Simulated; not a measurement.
# ErNiSb, a composed functional +U: a self-consistent calculation at fixed positions

Program: an electronic-structure code (development build), plane waves with its own PAW datasets. The cell is disordered. It was generated, and needn't be a real material.

## Input

Lengths are in Å, energies in eV and positions fractional. Keys for the starting density, mixing and convergence are left out.

```yaml
crystal:
  lattice:
    - [4.294617, -0.857158, 0.283435]
    - [-0.538188, 3.854795, -0.063737]
    - [0.181921, -0.419987, 4.338101]
  atoms:
    - { symbol: Er, position: [0.192859, 0.196855, 0.214836] }
    - { symbol: Ni, position: [0.445014, 0.824935, 0.658971] }
    - { symbol: Sb, position: [0.83163, 0.512747, 0.83819] }
kpoints:
  mp_grid: { grid: [4, 5, 4], shift: [0.5, 0.0, 0.0] }
magnetization:
  spin_polarized: false
scf:
  occupations: { method: fermi_dirac }
hamiltonian:
  pseudopotentials: { kind: paw }
  xc: { exchange: { b88: 0.87, rpw86: 0.13 }, correlation: pbe }
  hubbard:
    projectors: all-electron-ortho-atomic
    sites:
      - { species: Er, l: f, u_eff: 4.49 }
      - { species: Ni, l: d, u_eff: 6.9 }
basis:
  ecutwfc: 420
```

## Result

- Free energy: -24479.3774 eV per cell, -8159.7925 eV per atom (its zero depends on the PAW datasets)
- Energy extrapolated to zero smearing: -24479.3463 eV per cell
- Valence electrons: 55
- k-points at the start of the run: 40
- Spin: not polarised

Electrons near each atom are the smooth valence density's integral over a sphere (radii in Å: Er 1.40, Ni 1.38, Sb 1.40). The spheres may overlap, only waves up to 11 Å⁻¹ are summed, and the values aren't ionic charges.

| Atom | Electrons |
|---|---|
| Er 1 | 20.04 |
| Ni 2 | 17.62 |
| Sb 3 | 13.23 |

Eigenvalues of the Hubbard occupation matrices (for one spin):

- Er 1 4f: 0.00 0.98 0.98 0.99 0.99 1.00 1.00
- Ni 2 3d: 0.86 0.93 0.93 0.94 0.95

Long-wave Fourier components of the smooth valence density, as its integral over the cell times exp(-iG·r), in electrons:

| h k l | d, Å | Re | Im |
|---|---|---|---|
| 0 0 1 | 4.314 | 1.33 | 5.76 |
| 1 0 0 | 4.126 | -3.11 | -11.7 |
| 0 1 0 | 3.663 | 1.82 | -1.29 |
| 1 -1 0 | 3.316 | 0.98 | 1.48 |
| 1 0 1 | 3.127 | -5.78 | -8.71 |
| 0 1 -1 | 2.912 | 17.1 | -2.42 |
| 1 0 -1 | 2.855 | 25.4 | 15.4 |
| 1 -1 1 | 2.838 | 5.64 | -33.9 |
| 0 1 1 | 2.686 | -29.2 | -14.9 |
| 1 -1 -1 | 2.460 | 7.13 | 14.5 |
| 1 1 0 | 2.386 | -15.0 | -25.8 |
| 0 0 2 | 2.157 | -17.6 | -9.35 |
| 2 -1 0 | 2.109 | 17.9 | -19.6 |
| 1 1 -1 | 2.089 | -9.57 | -2.47 |

This state isn't known to be the ground state.
